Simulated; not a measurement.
# Ni2Th, a composed functional: a self-consistent calculation at fixed positions

Program: an electronic-structure code (development build), plane waves with its own PAW datasets. The cell matches entry 2310350 of the Crystallography Open Database, at 1.043 times its volume per atom.

## Input

Lengths are in Å, energies in eV and positions fractional. Keys for the starting density, mixing and convergence are left out.

```yaml
crystal:
  lattice:
    - [4.01602093, 0.0, 0.0]
    - [-2.00801046, 3.47797554, 0.0]
    - [0.0, 0.0, 3.89837991]
  atoms:
    - { symbol: Ni, position: [0.3333, 0.6667, 0.5] }
    - { symbol: Ni, position: [0.6666, 0.3333, 0.5] }
    - { symbol: Th, position: [0.0, 0.0, 0.0] }
kpoints:
  mp_grid: { grid: [5, 5, 5], shift: [0.0, 0.0, 0.5] }
magnetization:
  spin_polarized: false
scf:
  occupations: { method: gaussian, width: 0.0957 }
  lower_state_search: "off"
hamiltonian:
  pseudopotentials: { kind: paw }
  xc: { exchange: b88, correlation: vwn5 }
basis:
  ecutwfc: 420
```

## Result

- Free energy: -25150.3920 eV per cell, -8383.4640 eV per atom (its zero depends on the PAW datasets)
- Energy extrapolated to zero smearing: -25150.3804 eV per cell
- Valence electrons: 48
- k-points at the start of the run: 27
- Spin: not polarised

Electrons near each atom are the smooth valence density's integral over a sphere (radii in Å: Ni 1.38, Th 1.40). The spheres may overlap, only waves up to 11 Å⁻¹ are summed, and the values aren't ionic charges.

| Atom | Electrons |
|---|---|
| Ni 1 | 17.90 |
| Ni 2 | 17.90 |
| Th 3 | 8.55 |

Long-wave Fourier components of the smooth valence density, as its integral over the cell times exp(-iG·r), in electrons:

| h k l | d, Å | Re | Im |
|---|---|---|---|
| 0 0 1 | 3.898 | -24.5 | 0.00 |
| 1 0 0 | 3.478 | -9.58 | 0.00 |
| 1 -1 0 | 3.478 | -9.58 | 0.00 |
| 0 1 0 | 3.478 | -9.57 | 0.00 |
| 1 -1 1 | 2.595 | 15.4 | 0.00 |
| 1 -1 -1 | 2.595 | 15.4 | 0.00 |
| 1 0 1 | 2.595 | 15.4 | 0.00 |
| 1 0 -1 | 2.595 | 15.4 | 0.00 |
| 0 1 1 | 2.595 | 15.4 | 0.00 |
| 0 1 -1 | 2.595 | 15.4 | 0.00 |
| 2 -1 0 | 2.008 | 22.1 | 0.01 |
| 1 1 0 | 2.008 | 22.1 | 0.01 |
| 1 -2 0 | 2.008 | 22.1 | 0.01 |
| 0 0 2 | 1.949 | 21.3 | 0.00 |

This state isn't known to be the ground state.
